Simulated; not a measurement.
# Cl6C2H2, revPBE: a self-consistent calculation at fixed positions

Program: an electronic-structure code (development build), plane waves with its own PAW datasets. The cell is a known structure type with other elements put in, then strained and with its atoms displaced. It was generated, and needn't be a real material.

## Input

Lengths are in Å, energies in eV and positions fractional. Keys for the starting density, mixing and convergence are left out.

```yaml
crystal:
  lattice:
    - [3.060187, 5.322812, -0.014567]
    - [-3.046055, 5.314653, -0.018143]
    - [0.00412, -0.021759, 7.060786]
  atoms:
    - { symbol: Cl, position: [0.659755, 0.958094, 0.003061] }
    - { symbol: Cl, position: [0.052882, 0.639309, 0.502218] }
    - { symbol: Cl, position: [0.365779, 0.672565, 0.995773] }
    - { symbol: Cl, position: [0.301482, 0.063285, 0.496555] }
    - { symbol: Cl, position: [0.923953, 0.382452, 0.012373] }
    - { symbol: Cl, position: [0.65326, 0.30082, 0.511438] }
    - { symbol: C, position: [0.669781, 0.659752, 0.08101] }
    - { symbol: C, position: [0.326909, 0.333286, 0.581296] }
    - { symbol: H, position: [0.672489, 0.665548, 0.215541] }
    - { symbol: H, position: [0.330273, 0.333103, 0.737094] }
kpoints:
  mp_grid: { grid: [4, 4, 3], shift: [0.0, 0.0, 0.0] }
magnetization:
  spin_polarized: false
scf:
  occupations: { method: fermi_dirac }
  lower_state_search: "off"
hamiltonian:
  pseudopotentials: { kind: paw }
  xc: revpbe
basis:
  ecutwfc: 420
```

## Result

- Free energy: -7030.0455 eV per cell, -703.0046 eV per atom (its zero depends on the PAW datasets)
- Energy extrapolated to zero smearing: -7030.0455 eV per cell
- Valence electrons: 52
- k-points at the start of the run: 26
- Spin: not polarised

Electrons near each atom are the smooth valence density's integral over a sphere (radii in Å: Cl 1.28, C 1.06, H 0.66). The spheres may overlap, only waves up to 11 Å⁻¹ are summed, and the values aren't ionic charges.

| Atom | Electrons |
|---|---|
| Cl 1 | 6.23 |
| Cl 2 | 6.23 |
| Cl 3 | 6.21 |
| Cl 4 | 6.26 |
| Cl 5 | 6.42 |
| Cl 6 | 6.16 |
| C 7 | 4.26 |
| C 8 | 3.90 |
| H 9 | 1.08 |
| H 10 | 0.86 |

Long-wave Fourier components of the smooth valence density, as its integral over the cell times exp(-iG·r), in electrons:

| h k l | d, Å | Re | Im |
|---|---|---|---|
| 0 0 1 | 7.061 | 0.12 | -0.02 |
| 1 1 0 | 5.319 | -4.98 | -0.27 |
| 1 0 0 | 5.302 | -5.31 | 0.59 |
| 0 1 0 | 5.290 | -5.64 | -0.57 |
| 1 1 -1 | 4.261 | 3.92 | -9.89 |
| 1 0 -1 | 4.244 | -5.63 | 9.97 |
| 0 1 -1 | 4.242 | -4.60 | 9.66 |
| 1 1 1 | 4.236 | -4.28 | -8.55 |
| 1 0 1 | 4.236 | 1.73 | 9.03 |
| 0 1 1 | 4.225 | 2.36 | 9.54 |
| 0 0 2 | 3.530 | 26.0 | -6.09 |
| 2 1 0 | 3.070 | -2.19 | 0.01 |
| 1 2 0 | 3.063 | -4.80 | 0.47 |
| 1 -1 0 | 3.053 | -5.02 | -0.66 |

This state isn't known to be the ground state.
